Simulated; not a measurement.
# As2Ni2Ca, PBE +U with spin-orbit coupling: a self-consistent calculation at fixed positions

Program: an electronic-structure code (development build), plane waves with its own PAW datasets. The cell is a known structure type with other elements put in, at an estimated volume. It was generated, and needn't be a real material.

## Input

Lengths are in Å, energies in eV and positions fractional. Keys for the starting density, mixing and convergence are left out.

```yaml
crystal:
  lattice:
    - [4.011063, 0.0, 0.0]
    - [-2.005531, 3.473685, 0.0]
    - [0.0, 0.0, 6.562395]
  atoms:
    - { symbol: As, position: [0.3333, 0.6667, 0.2382] }
    - { symbol: As, position: [0.6667, 0.3333, 0.7618] }
    - { symbol: Ni, position: [0.3333, 0.6667, 0.6331], spin: 2, spin_axis: [0.0, 0.0, 1.0] }
    - { symbol: Ni, position: [0.6667, 0.3333, 0.3669], spin: 2, spin_axis: [0.0, 0.0, 1.0] }
    - { symbol: Ca, position: [0.0, 0.0, 0.0] }
kpoints:
  mp_grid: { grid: [5, 5, 3], shift: [0.0, 0.0, 0.5] }
magnetization:
  noncollinear: true
  spin_orbit: true
scf:
  occupations: { method: fermi_dirac }
hamiltonian:
  pseudopotentials: { kind: paw_fr }
  xc: pbe
  hubbard:
    projectors: all-electron-ortho-atomic
    sites: [{ species: Ni, l: d, u_eff: 3.28 }]
basis:
  ecutwfc: 420
```

## Result

- Free energy: -23208.4152 eV per cell, -4641.6830 eV per atom (its zero depends on the PAW datasets)
- Energy extrapolated to zero smearing: -23208.3437 eV per cell
- Valence electrons: 76
- k-points at the start of the run: 24
- Spin: spinor wavefunctions, with every site's spin moment under 0.01 μB

Electrons near each atom are the smooth valence density's integral over a sphere (radii in Å: As 1.40, Ni 1.38, Ca 1.40). The spheres may overlap, only waves up to 11 Å⁻¹ are summed, and the values aren't ionic charges.

| Atom | Electrons |
|---|---|
| As 1 | 14.16 |
| As 2 | 14.16 |
| Ni 3 | 17.51 |
| Ni 4 | 17.51 |
| Ca 5 | 8.67 |

Eigenvalues of the Hubbard occupation matrices (spin and orbital together):

- Ni 3 3d: 0.86 0.86 0.86 0.86 0.89 0.89 0.93 0.93 0.94 0.94
- Ni 4 3d: 0.86 0.86 0.86 0.86 0.89 0.89 0.93 0.93 0.94 0.94

Long-wave Fourier components of the smooth valence density, as the integral over the cell of the density times exp(-iG·r), in electrons:

| h k l | d, Å | Re | Im |
|---|---|---|---|
| 0 0 1 | 6.562 | -12.0 | 0.00 |
| 1 0 0 | 3.474 | -19.2 | 0.00 |
| 0 1 0 | 3.474 | -19.2 | 0.00 |
| 1 -1 0 | 3.474 | -19.2 | 0.00 |
| 0 0 2 | 3.281 | -17.8 | 0.00 |
| 1 0 1 | 3.070 | 14.3 | 0.00 |
| 1 0 -1 | 3.070 | 14.0 | 0.00 |
| 0 1 1 | 3.070 | 14.0 | 0.00 |
| 0 1 -1 | 3.070 | 14.3 | 0.00 |
| 1 -1 1 | 3.070 | 14.0 | 0.00 |
| 1 -1 -1 | 3.070 | 14.3 | 0.00 |
| 0 1 2 | 2.385 | 36.9 | 0.00 |
| 0 1 -2 | 2.385 | -8.70 | 0.00 |
| 1 0 2 | 2.385 | -8.70 | 0.00 |

This state isn't known to be the ground state.
